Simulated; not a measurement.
# Be2Mg2, PBE: a self-consistent calculation at fixed positions

Program: an electronic-structure code (development build), plane waves with its own PAW datasets. The cell is a known structure type with other elements put in, then strained and with its atoms displaced. It was generated, and needn't be a real material.

## Input

Lengths are in Å, energies in eV and positions fractional. Keys for the starting density, mixing and convergence are left out.

```yaml
crystal:
  lattice:
    - [4.157715, 0.075734, 0.047963]
    - [0.091593, 5.157572, 0.092976]
    - [0.075599, 0.081278, 4.207703]
  atoms:
    - { symbol: Be, position: [0.879304, 0.214968, 0.185332] }
    - { symbol: Be, position: [0.999137, 0.806191, 0.718766] }
    - { symbol: Mg, position: [0.438578, 0.722502, 0.330205] }
    - { symbol: Mg, position: [0.484603, 0.297712, 0.726455] }
kpoints:
  mp_grid: { grid: [4, 4, 4], shift: [0.0, 0.0, 0.0] }
magnetization:
  spin_polarized: false
scf:
  occupations: { method: gaussian, width: 0.1 }
  lower_state_search: "off"
hamiltonian:
  pseudopotentials: { kind: paw }
  xc: pbe
basis:
  ecutwfc: 420
```

## Result

- Free energy: -4029.4175 eV per cell, -1007.3544 eV per atom (its zero depends on the PAW datasets)
- Energy extrapolated to zero smearing: -4029.4131 eV per cell
- Valence electrons: 24
- k-points at the start of the run: 36
- Spin: not polarised

Electrons near each atom are the smooth valence density's integral over a sphere (radii in Å: Be 1.31, Mg 1.40). The spheres may overlap, only waves up to 11 Å⁻¹ are summed, and the values aren't ionic charges.

| Atom | Electrons |
|---|---|
| Be 1 | 1.26 |
| Be 2 | 1.28 |
| Mg 3 | 8.81 |
| Mg 4 | 8.80 |

Long-wave Fourier components of the smooth valence density, as its integral over the cell times exp(-iG·r), in electrons:

| h k l | d, Å | Re | Im |
|---|---|---|---|
| 0 1 0 | 5.152 | -3.29 | 0.21 |
| 0 0 1 | 4.205 | -4.93 | 1.00 |
| 1 0 0 | 4.154 | -13.7 | -3.09 |
| 0 1 1 | 3.317 | 13.1 | -3.85 |
| 1 1 0 | 3.291 | 6.19 | 1.24 |
| 0 1 -1 | 3.201 | -11.1 | -1.87 |
| 1 -1 0 | 3.180 | 1.09 | 0.31 |
| 1 0 1 | 2.998 | 2.88 | 0.49 |
| 1 0 -1 | 2.914 | 5.48 | 2.60 |
| 1 1 1 | 2.651 | -13.6 | -0.19 |
| 0 2 0 | 2.576 | -12.0 | 1.52 |
| 1 -1 -1 | 2.537 | -11.5 | -5.88 |
| 1 1 -1 | 2.535 | 9.51 | 3.41 |
| 1 -1 1 | 2.535 | 12.0 | 1.70 |

This state isn't known to be the ground state.
